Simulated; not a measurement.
# Hg2Sn4S8, PBE: a self-consistent calculation at fixed positions

Program: an electronic-structure code (development build), plane waves with its own PAW datasets. The cell is a known structure type with other elements put in, at an estimated volume. It was generated, and needn't be a real material.

## Input

Lengths are in Å, energies in eV and positions fractional. Keys for the starting density, mixing and convergence are left out.

```yaml
crystal:
  lattice:
    - [0.0, 5.487432, 5.487432]
    - [5.487432, 0.0, 5.487432]
    - [5.487432, 5.487432, 0.0]
  atoms:
    - { symbol: Hg, position: [0.0, 0.0, 0.0] }
    - { symbol: Hg, position: [0.25, 0.25, 0.25] }
    - { symbol: Sn, position: [0.625, 0.625, 0.625] }
    - { symbol: Sn, position: [0.125, 0.625, 0.625] }
    - { symbol: Sn, position: [0.625, 0.625, 0.125] }
    - { symbol: Sn, position: [0.625, 0.125, 0.625] }
    - { symbol: S, position: [0.388, 0.388, 0.388] }
    - { symbol: S, position: [0.414, 0.862, 0.862] }
    - { symbol: S, position: [0.388, 0.388, 0.836] }
    - { symbol: S, position: [0.862, 0.414, 0.862] }
    - { symbol: S, position: [0.836, 0.388, 0.388] }
    - { symbol: S, position: [0.862, 0.862, 0.862] }
    - { symbol: S, position: [0.388, 0.836, 0.388] }
    - { symbol: S, position: [0.862, 0.862, 0.414] }
kpoints:
  mp_grid: { grid: [3, 3, 3], shift: [0.0, 0.0, 0.0] }
magnetization:
  spin_polarized: false
scf:
  occupations: { method: cold, width: 0.2201 }
  lower_state_search: "off"
hamiltonian:
  pseudopotentials: { kind: paw }
  xc: pbe
basis:
  ecutwfc: 420
```

## Result

- Free energy: -58942.4239 eV per cell, -4210.1731 eV per atom (its zero depends on the PAW datasets)
- Energy extrapolated to zero smearing: -58942.4151 eV per cell
- Valence electrons: 144
- k-points at the start of the run: 4
- Spin: not polarised

Electrons near each atom are the smooth valence density's integral over a sphere (radii in Å: Hg 1.40, Sn 1.40, S 1.32). The spheres may overlap, only waves up to 11 Å⁻¹ are summed, and the values aren't ionic charges.

| Atom | Electrons |
|---|---|
| Hg 1 | 18.51 |
| Hg 2 | 18.51 |
| Sn 3 | 12.26 |
| Sn 4 | 12.26 |
| Sn 5 | 12.26 |
| Sn 6 | 12.26 |
| S 7 | 5.35 |
| S 8 | 5.35 |
| S 9 | 5.35 |
| S 10 | 5.35 |
| S 11 | 5.35 |
| S 12 | 5.35 |
| S 13 | 5.35 |
| S 14 | 5.35 |

Long-wave Fourier components of the smooth valence density, as its integral over the cell times exp(-iG·r), in electrons:

| h k l | d, Å | Re | Im |
|---|---|---|---|
| 0 0 1 | 6.336 | -2.67 | 2.67 |
| 0 1 0 | 6.336 | -2.67 | 2.67 |
| 1 0 0 | 6.336 | -2.67 | 2.67 |
| 1 1 1 | 6.336 | -2.67 | -2.67 |
| 0 1 -1 | 3.880 | 30.4 | 0.00 |
| 1 0 -1 | 3.880 | 30.4 | 0.00 |
| 1 1 2 | 3.880 | 30.4 | 0.00 |
| 1 2 1 | 3.880 | 30.4 | 0.00 |
| 1 -1 0 | 3.880 | 30.4 | 0.00 |
| 2 1 1 | 3.880 | 30.4 | 0.00 |
| 0 1 2 | 3.309 | 25.1 | 25.1 |
| 0 2 1 | 3.309 | 25.1 | 25.1 |
| 1 0 2 | 3.309 | 25.1 | 25.1 |
| 1 1 -1 | 3.309 | 25.1 | -25.1 |

This state isn't known to be the ground state.
